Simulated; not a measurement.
# S4Nd4, PBE: a self-consistent calculation at fixed positions

Program: an electronic-structure code (development build), plane waves with its own PAW datasets. The cell is a known structure type with other elements put in, then strained and with its atoms displaced. It was generated, and needn't be a real material.

## Input

Lengths are in Å, energies in eV and positions fractional. Keys for the starting density, mixing and convergence are left out.

```yaml
crystal:
  lattice:
    - [0.022394, 4.418233, -0.000219]
    - [4.388834, 0.022394, 0.001785]
    - [2.200866, 2.220897, -11.693124]
  atoms:
    - { symbol: S, position: [0.33188, 0.340717, 0.332517] }
    - { symbol: S, position: [0.079181, 0.565841, 0.839616] }
    - { symbol: S, position: [0.408166, 0.91719, 0.16486] }
    - { symbol: S, position: [0.665274, 0.669317, 0.665809] }
    - { symbol: Nd, position: [0.197019, 0.205449, 0.603532] }
    - { symbol: Nd, position: [0.969849, 0.444689, 0.099662] }
    - { symbol: Nd, position: [0.556149, 0.050807, 0.898414] }
    - { symbol: Nd, position: [0.804338, 0.833558, 0.39955] }
kpoints:
  mp_grid: { grid: [4, 4, 2], shift: [0.0, 0.5, 0.0] }
magnetization:
  spin_polarized: false
scf:
  occupations: { method: fermi_dirac }
  lower_state_search: "off"
hamiltonian:
  pseudopotentials: { kind: paw }
  xc: pbe
basis:
  ecutwfc: 420
```

## Result

- Free energy: -32936.5434 eV per cell, -4117.0679 eV per atom (its zero depends on the PAW datasets)
- Energy extrapolated to zero smearing: -32935.2203 eV per cell
- Valence electrons: 80
- k-points at the start of the run: 16
- Spin: not polarised

Electrons near each atom are the smooth valence density's integral over a sphere (radii in Å: S 1.32, Nd 1.40). The spheres may overlap, only waves up to 11 Å⁻¹ are summed, and the values aren't ionic charges.

| Atom | Electrons |
|---|---|
| S 1 | 5.20 |
| S 2 | 5.21 |
| S 3 | 5.20 |
| S 4 | 5.20 |
| Nd 5 | 11.43 |
| Nd 6 | 11.43 |
| Nd 7 | 11.43 |
| Nd 8 | 11.43 |

Long-wave Fourier components of the smooth valence density, as its integral over the cell times exp(-iG·r), in electrons:

| h k l | d, Å | Re | Im |
|---|---|---|---|
| 0 0 1 | 11.694 | 0.38 | 0.22 |
| 0 0 2 | 5.847 | 3.76 | 0.03 |
| 1 0 1 | 4.341 | 0.80 | -2.85 |
| 1 0 0 | 4.341 | 2.59 | 0.64 |
| 0 1 0 | 4.314 | 2.87 | -3.13 |
| 0 1 1 | 4.313 | 0.36 | 0.61 |
| 0 0 3 | 3.898 | 0.46 | 0.15 |
| 1 0 2 | 3.844 | -7.29 | -6.20 |
| 1 0 -1 | 3.844 | -4.95 | 5.69 |
| 0 1 -1 | 3.826 | -7.40 | -5.06 |
| 0 1 2 | 3.823 | -5.54 | 7.73 |
| 1 0 3 | 3.212 | 10.3 | -11.3 |
| 1 0 -2 | 3.212 | 12.8 | 11.2 |
| 0 1 -2 | 3.202 | 10.8 | -12.0 |

This state isn't known to be the ground state.
